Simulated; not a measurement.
# K2OsBr6, PBE: a self-consistent calculation at fixed positions

Program: an electronic-structure code (development build), plane waves with its own PAW datasets. The cell is a slab in vacuum. It was generated, and needn't be a real material.

## Input

Lengths are in Å, energies in eV and positions fractional. Keys for the starting density, mixing and convergence are left out.

```yaml
crystal:
  lattice:
    - [7.119735, 0.0, 0.0]
    - [-0.057716, -7.052912, 0.0]
    - [0.0, 0.0, 12.740162]
  atoms:
    - { symbol: K, position: [0.600851, 0.882889, 0.308305] }
    - { symbol: K, position: [0.127875, 0.38463, 0.274143] }
    - { symbol: Os, position: [0.155587, 0.869244, 0.114288] }
    - { symbol: Br, position: [0.404823, 0.627146, 0.089318] }
    - { symbol: Br, position: [0.110739, 0.916125, 0.293919] }
    - { symbol: Br, position: [0.882411, 0.142083, 0.087035] }
    - { symbol: Br, position: [0.63719, 0.405894, 0.316168] }
    - { symbol: Br, position: [0.364439, 0.102753, 0.107212] }
    - { symbol: Br, position: [0.83744, 0.612202, 0.105436] }
kpoints:
  mp_grid: { grid: [3, 3, 1], shift: [0.0, 0.0, 0.0] }
magnetization:
  spin_polarized: false
scf:
  occupations: { method: fermi_dirac }
  lower_state_search: "off"
hamiltonian:
  pseudopotentials: { kind: paw }
  xc: pbe
basis:
  ecutwfc: 420
```

## Result

- Free energy: -31163.7474 eV per cell, -3462.6386 eV per atom (its zero depends on the PAW datasets)
- Energy extrapolated to zero smearing: -31163.5995 eV per cell
- Valence electrons: 76
- k-points at the start of the run: 5
- Spin: not polarised

Electrons near each atom are the smooth valence density's integral over a sphere (radii in Å: K 1.40, Os 1.40, Br 1.40). The spheres may overlap, only waves up to 11 Å⁻¹ are summed, and the values aren't ionic charges.

| Atom | Electrons |
|---|---|
| K 1 | 7.79 |
| K 2 | 7.80 |
| Os 3 | 14.79 |
| Br 4 | 6.05 |
| Br 5 | 6.21 |
| Br 6 | 5.97 |
| Br 7 | 6.03 |
| Br 8 | 6.30 |
| Br 9 | 5.96 |

Long-wave Fourier components of the smooth valence density, as its integral over the cell times exp(-iG·r), in electrons:

| h k l | d, Å | Re | Im |
|---|---|---|---|
| 0 0 1 | 12.740 | 24.7 | -54.4 |
| 1 0 0 | 7.120 | 6.42 | -10.4 |
| 0 1 0 | 7.053 | 9.31 | 9.82 |
| 0 0 2 | 6.370 | -12.2 | -20.6 |
| 1 0 1 | 6.215 | -0.77 | -13.5 |
| 1 0 -1 | 6.215 | 14.1 | -4.53 |
| 0 1 1 | 6.170 | 12.6 | 1.04 |
| 0 1 -1 | 6.170 | 0.27 | 12.9 |
| 1 -1 0 | 5.031 | -1.20 | -8.68 |
| 1 1 0 | 4.990 | 9.04 | -8.83 |
| 1 0 2 | 4.747 | -12.4 | -7.61 |
| 1 0 -2 | 4.747 | 11.1 | 9.68 |
| 0 1 2 | 4.727 | 9.40 | -5.60 |
| 0 1 -2 | 4.727 | -6.89 | 9.07 |

This state isn't known to be the ground state.
